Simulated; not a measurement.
# Mg2In4S8, PBE: a self-consistent calculation at fixed positions

Program: an electronic-structure code (development build), plane waves with its own PAW datasets. The cell is disordered. It was generated, and needn't be a real material.

## Input

Lengths are in Å, energies in eV and positions fractional. Keys for the starting density, mixing and convergence are left out.

```yaml
crystal:
  lattice:
    - [5.152093, 0.216167, -1.893541]
    - [-0.442221, 7.867892, 0.344423]
    - [2.143448, -0.332838, 7.753768]
  atoms:
    - { symbol: Mg, position: [0.997646, 0.805623, 0.130544] }
    - { symbol: Mg, position: [0.312769, 0.177853, 0.050834] }
    - { symbol: In, position: [0.177451, 0.886824, 0.770189] }
    - { symbol: In, position: [0.362794, 0.988681, 0.412192] }
    - { symbol: In, position: [0.042574, 0.386577, 0.755024] }
    - { symbol: In, position: [0.666149, 0.680578, 0.801048] }
    - { symbol: S, position: [0.415683, 0.579411, 0.100144] }
    - { symbol: S, position: [0.797321, 0.132033, 0.220948] }
    - { symbol: S, position: [0.1358, 0.321166, 0.405105] }
    - { symbol: S, position: [0.763053, 0.078236, 0.886671] }
    - { symbol: S, position: [0.851735, 0.729918, 0.468046] }
    - { symbol: S, position: [0.945139, 0.434842, 0.109222] }
    - { symbol: S, position: [0.381187, 0.617312, 0.434446] }
    - { symbol: S, position: [0.855393, 0.089553, 0.551682] }
kpoints:
  mp_grid: { grid: [4, 3, 3], shift: [0.0, 0.0, 0.0] }
magnetization:
  spin_polarized: false
scf:
  occupations: { method: fermi_dirac }
  lower_state_search: "off"
hamiltonian:
  pseudopotentials: { kind: paw }
  xc: pbe
basis:
  ecutwfc: 420
```

## Result

- Free energy: -33452.6427 eV per cell, -2389.4745 eV per atom (its zero depends on the PAW datasets)
- Energy extrapolated to zero smearing: -33452.4811 eV per cell
- Valence electrons: 120
- k-points at the start of the run: 19
- Spin: not polarised

Electrons near each atom are the smooth valence density's integral over a sphere (radii in Å: Mg 1.40, In 1.40, S 1.32). The spheres may overlap, only waves up to 11 Å⁻¹ are summed, and the values aren't ionic charges.

| Atom | Electrons |
|---|---|
| Mg 1 | 8.63 |
| Mg 2 | 8.61 |
| In 3 | 11.32 |
| In 4 | 11.28 |
| In 5 | 11.27 |
| In 6 | 11.29 |
| S 7 | 5.00 |
| S 8 | 5.06 |
| S 9 | 5.02 |
| S 10 | 5.07 |
| S 11 | 5.02 |
| S 12 | 5.01 |
| S 13 | 4.95 |
| S 14 | 5.07 |

Long-wave Fourier components of the smooth valence density, as its integral over the cell times exp(-iG·r), in electrons:

| h k l | d, Å | Re | Im |
|---|---|---|---|
| 0 0 1 | 8.022 | 4.47 | 6.02 |
| 0 1 0 | 7.884 | 10.2 | 7.11 |
| 0 1 -1 | 5.670 | 1.01 | 2.28 |
| 0 1 1 | 5.577 | -11.9 | -6.86 |
| 1 0 0 | 5.471 | 15.4 | -9.93 |
| 1 0 -1 | 4.709 | 9.02 | -3.42 |
| 1 -1 0 | 4.559 | 2.78 | -0.73 |
| 1 1 0 | 4.434 | -9.15 | -11.8 |
| 1 0 1 | 4.353 | -1.60 | 8.71 |
| 1 -1 -1 | 4.071 | 13.1 | -8.45 |
| 1 1 -1 | 4.015 | -12.7 | 8.12 |
| 0 0 2 | 4.011 | -6.26 | 4.84 |
| 0 2 0 | 3.942 | -2.53 | -0.92 |
| 1 -1 1 | 3.864 | 1.73 | -4.97 |

This state isn't known to be the ground state.
